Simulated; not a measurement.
# PbF3CsNSiCa3, PBE: a self-consistent calculation at fixed positions

Program: an electronic-structure code (development build), plane waves with its own PAW datasets. The cell is a stack of two films. It was generated, and needn't be a real material.

## Input

Lengths are in Å, energies in eV and positions fractional. Keys for the starting density, mixing and convergence are left out.

```yaml
crystal:
  lattice:
    - [4.583303, -0.034874, -0.074264]
    - [0.034874, -4.726254, 0.03395]
    - [-0.154649, -0.070698, 9.803376]
  atoms:
    - { symbol: Pb, position: [0.014566, 0.004934, 0.116344] }
    - { symbol: F, position: [0.528086, 0.074859, 0.124412] }
    - { symbol: F, position: [0.021742, 0.055309, 0.367834] }
    - { symbol: F, position: [0.992307, 0.518963, 0.108842] }
    - { symbol: Cs, position: [0.471667, 0.562168, 0.362377] }
    - { symbol: "N", position: [0.815511, 0.011563, 0.859927] }
    - { symbol: Si, position: [0.373456, 0.582308, 0.632576] }
    - { symbol: Ca, position: [0.346914, 0.115492, 0.87981] }
    - { symbol: Ca, position: [0.799649, 0.105563, 0.601654] }
    - { symbol: Ca, position: [0.867613, 0.518967, 0.85921] }
kpoints:
  mp_grid: { grid: [4, 4, 2], shift: [0.0, 0.0, 0.5] }
magnetization:
  spin_polarized: false
scf:
  occupations: { method: fermi_dirac }
  lower_state_search: "off"
hamiltonian:
  pseudopotentials: { kind: paw }
  xc: pbe
basis:
  ecutwfc: 420
```

## Result

- Free energy: -26476.4259 eV per cell, -2647.6426 eV per atom (its zero depends on the PAW datasets)
- Energy extrapolated to zero smearing: -26476.3601 eV per cell
- Valence electrons: 83
- k-points at the start of the run: 16
- Spin: not polarised

Electrons near each atom are the smooth valence density's integral over a sphere (radii in Å: Pb 1.40, F 0.96, Cs 1.40, N 1.02, Si 1.40, Ca 1.40). The spheres may overlap, only waves up to 11 Å⁻¹ are summed, and the values aren't ionic charges.

| Atom | Electrons |
|---|---|
| Pb 1 | 11.98 |
| F 2 | 6.71 |
| F 3 | 6.66 |
| F 4 | 6.69 |
| Cs 5 | 6.76 |
| N 6 | 4.75 |
| Si 7 | 3.14 |
| Ca 8 | 8.70 |
| Ca 9 | 8.43 |
| Ca 10 | 8.64 |

Long-wave Fourier components of the smooth valence density, as its integral over the cell times exp(-iG·r), in electrons:

| h k l | d, Å | Re | Im |
|---|---|---|---|
| 0 0 1 | 9.799 | 15.9 | -3.34 |
| 0 0 2 | 4.899 | 0.85 | -1.56 |
| 0 1 0 | 4.726 | 17.1 | -10.3 |
| 1 0 0 | 4.581 | 14.5 | 7.41 |
| 0 1 1 | 4.281 | 7.36 | -5.83 |
| 0 1 -1 | 4.232 | 1.79 | 2.17 |
| 1 0 -1 | 4.202 | 14.1 | 3.47 |
| 1 0 1 | 4.100 | 0.05 | -5.70 |
| 0 1 2 | 3.427 | 1.39 | -8.08 |
| 1 0 -2 | 3.401 | -2.04 | 4.72 |
| 0 1 -2 | 3.376 | 3.08 | 5.16 |
| 1 1 0 | 3.315 | 4.10 | 1.11 |
| 1 0 2 | 3.294 | 5.02 | -4.33 |
| 0 0 3 | 3.266 | -13.3 | -5.10 |

This state isn't known to be the ground state.
